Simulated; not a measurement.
# Mo2Nb2N2, PBE: a self-consistent calculation at fixed positions

Program: an electronic-structure code (development build), plane waves with its own PAW datasets. The cell is a known structure type with other elements put in, then strained and with its atoms displaced. It was generated, and needn't be a real material.

## Input

Lengths are in Å, energies in eV and positions fractional. Keys for the starting density, mixing and convergence are left out.

```yaml
crystal:
  lattice:
    - [3.056533, -0.060262, 0.053542]
    - [-0.060262, 3.118983, -0.034421]
    - [0.135548, -0.087141, 7.690521]
  atoms:
    - { symbol: Mo, position: [0.010243, 0.498255, 0.894606] }
    - { symbol: Mo, position: [0.530927, 0.010621, 0.106536] }
    - { symbol: Nb, position: [0.010865, 0.49625, 0.327976] }
    - { symbol: Nb, position: [0.507894, 0.972879, 0.672011] }
    - { symbol: "N", position: [0.020341, 0.517762, 0.610971] }
    - { symbol: "N", position: [0.501592, 0.966937, 0.37813] }
kpoints:
  mp_grid: { grid: [6, 6, 3], shift: [0.5, 0.0, 0.0] }
magnetization:
  spin_polarized: false
scf:
  occupations: { method: fermi_dirac }
  lower_state_search: "off"
hamiltonian:
  pseudopotentials: { kind: paw }
  xc: pbe
basis:
  ecutwfc: 420
```

## Result

- Free energy: -19788.4721 eV per cell, -3298.0787 eV per atom (its zero depends on the PAW datasets)
- Energy extrapolated to zero smearing: -19788.4386 eV per cell
- Valence electrons: 64
- k-points at the start of the run: 54
- Spin: not polarised

Electrons near each atom are the smooth valence density's integral over a sphere (radii in Å: Mo 1.40, Nb 1.40, N 1.02). The spheres may overlap, only waves up to 11 Å⁻¹ are summed, and the values aren't ionic charges.

| Atom | Electrons |
|---|---|
| Mo 1 | 13.00 |
| Mo 2 | 13.06 |
| Nb 3 | 11.78 |
| Nb 4 | 11.73 |
| N 5 | 5.06 |
| N 6 | 5.08 |

Long-wave Fourier components of the smooth valence density, as its integral over the cell times exp(-iG·r), in electrons:

| h k l | d, Å | Re | Im |
|---|---|---|---|
| 0 0 1 | 7.686 | 2.08 | -0.31 |
| 0 0 2 | 3.843 | -4.09 | 0.03 |
| 0 1 0 | 3.117 | -0.18 | 1.56 |
| 1 0 0 | 3.053 | 0.10 | 0.47 |
| 0 1 -1 | 2.910 | 1.36 | 0.33 |
| 1 0 1 | 2.872 | 0.80 | 3.03 |
| 0 1 1 | 2.867 | -0.96 | -3.71 |
| 1 0 -1 | 2.805 | -0.78 | -0.82 |
| 0 0 3 | 2.562 | 8.93 | 0.40 |
| 0 1 -2 | 2.446 | -0.66 | 14.3 |
| 1 0 2 | 2.432 | 2.11 | 14.7 |
| 0 1 2 | 2.396 | -0.19 | -14.7 |
| 1 0 -2 | 2.352 | -1.07 | -13.6 |
| 1 -1 0 | 2.224 | -24.1 | 3.02 |

This state isn't known to be the ground state.
